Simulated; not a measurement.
# Re, a composed functional: a self-consistent calculation at fixed positions

Program: an electronic-structure code (development build), plane waves with its own PAW datasets. The system is an isolated atom, molecule or cluster in a periodic box.

## Input

Lengths are in Å, energies in eV and positions fractional. Keys for the starting density, mixing and convergence are left out.

```yaml
crystal:
  lattice:
    - [10.418655, 0.0, 0.0]
    - [0.0, 10.690982, 0.0]
    - [0.0, 0.0, 10.480669]
  atoms:
    - { symbol: Re, position: [0.5, 0.5, 0.5], spin: 5.0 }
kpoints:
  mp_grid: { grid: [1, 1, 1], shift: [0.0, 0.0, 0.0] }
magnetization:
  spin_polarized: true
scf:
  occupations: { method: fermi_dirac }
hamiltonian:
  pseudopotentials: { kind: paw }
  xc: { exchange: r2scan, correlation: pbe }
basis:
  ecutwfc: 500
```

## Result

- Free energy: -10870.7565 eV per cell, -10870.7565 eV per atom (its zero depends on the PAW datasets)
- Energy extrapolated to zero smearing: -10870.7564 eV per cell
- Valence electrons: 15
- k-points at the start of the run: 1
- Spin: collinear
- Total spin moment of the cell: about 5.0 μB

Electrons near each atom are the smooth valence density's integral over a sphere (radii in Å: Re 1.40). The spheres may overlap, only waves up to 11 Å⁻¹ are summed, and the values aren't ionic charges. The spin moments are the program's own, from other spheres that don't overlap.

| Atom | Electrons | Spin moment, μB |
|---|---|---|
| Re 1 | 12.93 | 5.00 |

Long-wave Fourier components of the smooth valence density, as its integral over the cell times exp(-iG·r), in electrons:

| h k l | d, Å | Re | Im |
|---|---|---|---|
| 0 1 0 | 10.691 | -14.1 | 0.00 |
| 0 0 1 | 10.481 | -14.1 | 0.00 |
| 1 0 0 | 10.419 | -14.1 | 0.00 |
| 0 1 1 | 7.484 | 13.3 | 0.00 |
| 0 1 -1 | 7.484 | 13.3 | 0.00 |
| 1 1 0 | 7.462 | 13.3 | 0.00 |
| 1 -1 0 | 7.462 | 13.3 | 0.00 |
| 1 0 1 | 7.389 | 13.3 | 0.00 |
| 1 0 -1 | 7.389 | 13.3 | 0.00 |
| 1 1 1 | 6.078 | -12.6 | 0.00 |
| 1 1 -1 | 6.078 | -12.6 | 0.00 |
| 1 -1 1 | 6.078 | -12.6 | 0.00 |
| 1 -1 -1 | 6.078 | -12.6 | 0.00 |
| 0 2 0 | 5.346 | 12.0 | 0.00 |

This state isn't known to be the ground state.
